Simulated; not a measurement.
# S4Pt4Ce4, PBE: a self-consistent calculation at fixed positions

Program: an electronic-structure code (development build), plane waves with its own PAW datasets. The cell is a known structure type with other elements put in, then strained and with its atoms displaced. It was generated, and needn't be a real material.

## Input

Lengths are in Å, energies in eV and positions fractional. Keys for the starting density, mixing and convergence are left out.

```yaml
crystal:
  lattice:
    - [7.599246, 0.019578, 0.000721]
    - [0.012149, 4.720379, 0.001926]
    - [0.000779, 0.003352, 8.217483]
  atoms:
    - { symbol: S, position: [0.14408, 0.271591, 0.082487] }
    - { symbol: S, position: [0.358513, 0.775284, 0.550594] }
    - { symbol: S, position: [0.651269, 0.238587, 0.440156] }
    - { symbol: S, position: [0.856342, 0.720784, 0.936396] }
    - { symbol: Pt, position: [0.267723, 0.264231, 0.399325] }
    - { symbol: Pt, position: [0.202647, 0.720829, 0.881029] }
    - { symbol: Pt, position: [0.777063, 0.29089, 0.105143] }
    - { symbol: Pt, position: [0.72472, 0.703676, 0.600344] }
    - { symbol: Ce, position: [0.041926, 0.265548, 0.65843] }
    - { symbol: Ce, position: [0.467485, 0.763655, 0.201757] }
    - { symbol: Ce, position: [0.515895, 0.216819, 0.814227] }
    - { symbol: Ce, position: [0.934038, 0.721068, 0.313393] }
kpoints:
  mp_grid: { grid: [3, 4, 3], shift: [0.5, 0.0, 0.0] }
magnetization:
  spin_polarized: false
scf:
  occupations: { method: fermi_dirac }
  lower_state_search: "off"
hamiltonian:
  pseudopotentials: { kind: paw }
  xc: pbe
basis:
  ecutwfc: 420
```

## Result

- Free energy: -80010.8814 eV per cell, -6667.5734 eV per atom (its zero depends on the PAW datasets)
- Energy extrapolated to zero smearing: -80010.3038 eV per cell
- Valence electrons: 144
- k-points at the start of the run: 19
- Spin: not polarised

Electrons near each atom are the smooth valence density's integral over a sphere (radii in Å: S 1.32, Pt 1.40, Ce 1.40). The spheres may overlap, only waves up to 11 Å⁻¹ are summed, and the values aren't ionic charges.

| Atom | Electrons |
|---|---|
| S 1 | 5.11 |
| S 2 | 5.16 |
| S 3 | 5.16 |
| S 4 | 5.15 |
| Pt 5 | 16.87 |
| Pt 6 | 16.78 |
| Pt 7 | 16.85 |
| Pt 8 | 16.85 |
| Ce 9 | 9.29 |
| Ce 10 | 9.21 |
| Ce 11 | 9.19 |
| Ce 12 | 9.29 |

Long-wave Fourier components of the smooth valence density, as its integral over the cell times exp(-iG·r), in electrons:

| h k l | d, Å | Re | Im |
|---|---|---|---|
| 0 0 1 | 8.217 | -4.50 | -0.99 |
| 1 0 0 | 7.599 | 2.43 | 0.97 |
| 1 0 1 | 5.580 | 9.04 | 1.72 |
| 1 0 -1 | 5.579 | 2.39 | 0.30 |
| 0 1 0 | 4.720 | -12.1 | -0.29 |
| 0 0 2 | 4.109 | 5.33 | -0.15 |
| 0 1 1 | 4.095 | -15.1 | 0.72 |
| 0 1 -1 | 4.092 | 13.6 | 0.20 |
| 1 1 0 | 4.019 | -8.45 | -3.81 |
| 1 -1 0 | 4.000 | -2.70 | -4.86 |
| 2 0 0 | 3.800 | -30.2 | -1.29 |
| 1 0 2 | 3.615 | 38.0 | 1.55 |
| 1 0 -2 | 3.614 | -34.2 | 2.68 |
| 1 1 1 | 3.611 | 24.8 | 5.88 |

This state isn't known to be the ground state.
